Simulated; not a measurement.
# K2Se4Nb2, r2SCAN: a self-consistent calculation at fixed positions

Program: an electronic-structure code (development build), plane waves with its own PAW datasets. The cell is a slab in vacuum. It was generated, and needn't be a real material.

## Input

Lengths are in Å, energies in eV and positions fractional. Keys for the starting density, mixing and convergence are left out.

```yaml
crystal:
  lattice:
    - [3.407642, 0.0, 0.0]
    - [-1.809604, -2.922235, 0.0]
    - [0.0, 0.0, 31.2247103]
  atoms:
    - { symbol: K, position: [0.029812, 0.017174, 0.4568038] }
    - { symbol: K, position: [0.227356, 0.040115, 0.7277797] }
    - { symbol: Se, position: [0.825187, 0.450698, 0.53186348] }
    - { symbol: Se, position: [0.325651, 0.588733, 0.2722203] }
    - { symbol: Se, position: [0.895356, 0.375845, 0.65155556] }
    - { symbol: Se, position: [0.471839, 0.758378, 0.38199718] }
    - { symbol: Nb, position: [0.13596, 0.105073, 0.60329811] }
    - { symbol: Nb, position: [0.976211, 0.99137, 0.33165266] }
kpoints:
  mp_grid: { grid: [6, 6, 1], shift: [0.0, 0.0, 0.0] }
magnetization:
  spin_polarized: false
scf:
  occupations: { method: fermi_dirac, width: 0.0219 }
  lower_state_search: "off"
hamiltonian:
  pseudopotentials: { kind: paw }
  xc: r2scan
efield:
  axis: 3
  dipole_correction: true
  amplitude: 0.276
basis:
  ecutwfc: 500
```

## Result

- Free energy: -34127.3928 eV per cell, -4265.9241 eV per atom (its zero depends on the PAW datasets)
- Energy extrapolated to zero smearing: -34127.3870 eV per cell
- Valence electrons: 108
- k-points at the start of the run: 20
- Spin: not polarised

Electrons near each atom are the smooth valence density's integral over a sphere (radii in Å: K 1.40, Se 1.40, Nb 1.40). The spheres may overlap, only waves up to 11 Å⁻¹ are summed, and the values aren't ionic charges.

| Atom | Electrons |
|---|---|
| K 1 | 7.99 |
| K 2 | 7.92 |
| Se 3 | 15.01 |
| Se 4 | 15.03 |
| Se 5 | 15.66 |
| Se 6 | 15.62 |
| Nb 7 | 11.49 |
| Nb 8 | 11.63 |

Long-wave Fourier components of the smooth valence density, as its integral over the cell times exp(-iG·r), in electrons:

| h k l | d, Å | Re | Im |
|---|---|---|---|
| 0 0 1 | 31.225 | -65.3 | -7.43 |
| 0 0 2 | 15.612 | -8.44 | -0.30 |
| 0 0 3 | 10.408 | 32.0 | 13.0 |
| 0 0 4 | 7.806 | -8.25 | -11.9 |
| 0 0 5 | 6.245 | -7.15 | 0.81 |
| 0 0 6 | 5.204 | 1.59 | 0.71 |
| 0 0 7 | 4.461 | -4.67 | 9.84 |
| 0 0 8 | 3.903 | 18.1 | -15.5 |
| 0 0 9 | 3.469 | -12.2 | 8.05 |
| 0 0 10 | 3.123 | -14.4 | 1.10 |
| 1 -1 0 | 2.990 | -1.63 | 9.47 |
| 1 -1 1 | 2.976 | 26.2 | -9.99 |
| 1 -1 -1 | 2.976 | -22.0 | 8.22 |
| 1 -1 2 | 2.936 | -20.0 | -1.57 |

This state isn't known to be the ground state.
